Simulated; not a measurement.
# CuO2Li, a composed functional: a self-consistent calculation at fixed positions

Program: an electronic-structure code (development build), plane waves with its own PAW datasets. The cell is a known structure type with other elements put in, at an estimated volume. It was generated, and needn't be a real material.

## Input

Lengths are in Å, energies in eV and positions fractional. Keys for the starting density, mixing and convergence are left out.

```yaml
crystal:
  lattice:
    - [2.85741539, 0.0, 0.0]
    - [-1.4287082, 2.47460098, 0.0]
    - [-1.4287082, 0.82486666, 4.95938342]
  atoms:
    - { symbol: Cu, position: [0.5, 0.5, 0.5], spin: 1.0 }
    - { symbol: O, position: [0.2418, 0.7582, 0.7254] }
    - { symbol: O, position: [0.7582, 0.2418, 0.2746] }
    - { symbol: Li, position: [0.0, 0.0, 0.0] }
kpoints:
  mp_grid: { grid: [7, 7, 4], shift: [0, 0, 0] }
magnetization:
  spin_polarized: true
scf:
  occupations: { method: fermi_dirac }
hamiltonian:
  pseudopotentials: { kind: paw }
  xc: { exchange: pbe, correlation: pbe, exx: { coeff: 0.213 } }
basis:
  ecutwfc: 420
```

## Result

- Free energy: -7962.8772 eV per cell, -1990.7193 eV per atom (its zero depends on the PAW datasets)
- Energy extrapolated to zero smearing: -7962.8772 eV per cell
- Valence electrons: 34
- k-points at the start of the run: 60
- Spin: collinear
- Total spin moment of the cell: about 2.0 μB

Electrons near each atom are the smooth valence density's integral over a sphere (radii in Å: Cu 1.40, O 0.95, Li 1.40). The spheres may overlap, only waves up to 11 Å⁻¹ are summed, and the values aren't ionic charges. The spin moments are the program's own, from other spheres that don't overlap.

| Atom | Electrons | Spin moment, μB |
|---|---|---|
| Cu 1 | 19.25 | 1.06 |
| O 2 | 5.69 | 0.46 |
| O 3 | 5.69 | 0.46 |
| Li 4 | 3.19 | 0.01 |

Long-wave Fourier components of the smooth valence density, as its integral over the cell times exp(-iG·r), in electrons:

| h k l | d, Å | Re | Im |
|---|---|---|---|
| 0 0 1 | 4.959 | -16.1 | 0.00 |
| 0 0 2 | 2.480 | 7.33 | 0.00 |
| 0 1 0 | 2.441 | -10.9 | 0.00 |
| 1 0 0 | 2.441 | -10.9 | 0.00 |
| 1 -1 -1 | 2.441 | -10.9 | 0.00 |
| 0 1 1 | 2.348 | 6.96 | 0.00 |
| 1 0 -1 | 2.348 | 6.96 | 0.00 |
| 1 -1 0 | 2.348 | 6.96 | 0.00 |
| 1 0 1 | 2.060 | 19.2 | 0.00 |
| 0 1 -1 | 2.060 | 19.2 | 0.00 |
| 1 -1 -2 | 2.060 | 19.2 | 0.00 |
| 0 1 2 | 1.903 | -8.01 | 0.00 |
| 1 0 -2 | 1.903 | -8.01 | 0.00 |
| 1 -1 1 | 1.903 | -8.01 | 0.00 |

This state isn't known to be the ground state.
